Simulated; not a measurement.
# Au2Sb4, PBE: a self-consistent calculation at fixed positions

Program: an electronic-structure code (development build), plane waves with its own PAW datasets. The cell is a known structure type with other elements put in, then strained and with its atoms displaced. It was generated, and needn't be a real material.

## Input

Lengths are in Å, energies in eV and positions fractional. Keys for the starting density, mixing and convergence are left out.

```yaml
crystal:
  lattice:
    - [-0.057308, -0.043157, 5.235038]
    - [3.461487, -3.514078, 2.608346]
    - [3.486458, 3.481741, -2.682642]
  atoms:
    - { symbol: Au, position: [0.275401, 0.027057, 0.012092] }
    - { symbol: Au, position: [0.754964, 0.020857, 0.038146] }
    - { symbol: Sb, position: [0.621363, 0.481583, 0.83925] }
    - { symbol: Sb, position: [0.207386, 0.157249, 0.500468] }
    - { symbol: Sb, position: [0.295221, 0.543892, 0.158822] }
    - { symbol: Sb, position: [0.835336, 0.792327, 0.480837] }
kpoints:
  mp_grid: { grid: [4, 4, 4], shift: [0.0, 0.0, 0.5] }
magnetization:
  spin_polarized: false
scf:
  occupations: { method: fermi_dirac }
  lower_state_search: "off"
hamiltonian:
  pseudopotentials: { kind: paw }
  xc: pbe
basis:
  ecutwfc: 420
```

## Result

- Free energy: -52233.6343 eV per cell, -8705.6057 eV per atom (its zero depends on the PAW datasets)
- Energy extrapolated to zero smearing: -52233.5782 eV per cell
- Valence electrons: 98
- k-points at the start of the run: 32
- Spin: not polarised

Electrons near each atom are the smooth valence density's integral over a sphere (radii in Å: Au 1.40, Sb 1.40). The spheres may overlap, only waves up to 11 Å⁻¹ are summed, and the values aren't ionic charges.

| Atom | Electrons |
|---|---|
| Au 1 | 18.16 |
| Au 2 | 18.23 |
| Sb 3 | 13.14 |
| Sb 4 | 13.13 |
| Sb 5 | 13.14 |
| Sb 6 | 13.09 |

Long-wave Fourier components of the smooth valence density, as its integral over the cell times exp(-iG·r), in electrons:

| h k l | d, Å | Re | Im |
|---|---|---|---|
| 0 1 0 | 4.937 | 17.3 | -1.27 |
| 0 0 1 | 4.890 | 19.8 | -6.19 |
| 1 0 -1 | 4.224 | -4.52 | 4.12 |
| 1 1 -1 | 4.215 | 3.51 | -1.07 |
| 1 0 0 | 4.149 | -4.39 | -3.94 |
| 1 1 0 | 4.137 | -2.63 | 2.92 |
| 0 1 -1 | 3.476 | 3.34 | 0.45 |
| 0 1 1 | 3.473 | 10.9 | -8.92 |
| 1 0 -2 | 2.696 | 18.7 | 0.89 |
| 1 1 -2 | 2.694 | -29.6 | -2.09 |
| 1 -1 -1 | 2.694 | -27.0 | 1.71 |
| 1 2 -1 | 2.686 | 12.7 | 2.91 |
| 1 -1 0 | 2.674 | 19.6 | -2.81 |
| 1 2 0 | 2.665 | -29.6 | -3.19 |

This state isn't known to be the ground state.
